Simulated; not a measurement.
# Ge2Ti2Cs, r2SCANh: a self-consistent calculation at fixed positions

Program: an electronic-structure code (development build), plane waves with its own PAW datasets. The cell is a known structure type with other elements put in, at an estimated volume. It was generated, and needn't be a real material.

## Input

Lengths are in Å, energies in eV and positions fractional. Keys for the starting density, mixing and convergence are left out.

```yaml
crystal:
  lattice:
    - [0.0, 4.551733, 0.0]
    - [4.551733, 0.0, 0.0]
    - [2.275866, 2.275866, -5.565608]
  atoms:
    - { symbol: Ge, position: [0.38734, 0.38734, 0.22532] }
    - { symbol: Ge, position: [0.61266, 0.61266, 0.77468] }
    - { symbol: Ti, position: [0.75, 0.25, 0.5], spin: 1.0 }
    - { symbol: Ti, position: [0.25, 0.75, 0.5], spin: 1.0 }
    - { symbol: Cs, position: [0.0, 0.0, 0.0] }
kpoints:
  mp_grid: { grid: [4, 4, 3], shift: [0, 0, 0] }
magnetization:
  spin_polarized: true
scf:
  occupations: { method: gaussian, width: 0.2141 }
hamiltonian:
  pseudopotentials: { kind: paw }
  xc: r2scanh
basis:
  ecutwfc: 500
```

## Result

- Free energy: -19298.2793 eV per cell, -3859.6559 eV per atom (its zero depends on the PAW datasets)
- Energy extrapolated to zero smearing: -19298.2737 eV per cell
- Valence electrons: 61
- k-points at the start of the run: 17
- Spin: collinear
- Total spin moment of the cell: about 3.0 μB

Electrons near each atom are the smooth valence density's integral over a sphere (radii in Å: Ge 1.40, Ti 1.40, Cs 1.40). The spheres may overlap, only waves up to 11 Å⁻¹ are summed, and the values aren't ionic charges. The spin moments are the program's own, from other spheres that don't overlap.

| Atom | Electrons | Spin moment, μB |
|---|---|---|
| Ge 1 | 13.12 | -0.07 |
| Ge 2 | 13.12 | -0.07 |
| Ti 3 | 10.67 | 1.16 |
| Ti 4 | 10.67 | 1.16 |
| Cs 5 | 6.76 | 0.03 |

Long-wave Fourier components of the smooth valence density, as its integral over the cell times exp(-iG·r), in electrons:

| h k l | d, Å | Re | Im |
|---|---|---|---|
| 0 0 1 | 5.566 | -10.0 | 0.00 |
| 0 1 0 | 4.213 | -12.4 | 0.00 |
| 0 1 1 | 4.213 | -12.4 | 0.00 |
| 1 0 0 | 4.213 | -12.4 | 0.00 |
| 1 0 1 | 4.213 | -12.4 | 0.00 |
| 1 -1 0 | 3.219 | 8.24 | 0.00 |
| 1 1 1 | 3.219 | 8.23 | 0.00 |
| 0 1 2 | 2.876 | 12.9 | 0.00 |
| 0 1 -1 | 2.876 | 12.9 | 0.00 |
| 1 0 2 | 2.876 | 12.9 | 0.00 |
| 1 0 -1 | 2.876 | 12.9 | 0.00 |
| 1 1 2 | 2.786 | 19.0 | 0.00 |
| 1 1 0 | 2.786 | 19.0 | 0.00 |
| 1 -1 1 | 2.786 | 19.0 | 0.00 |

This state isn't known to be the ground state.
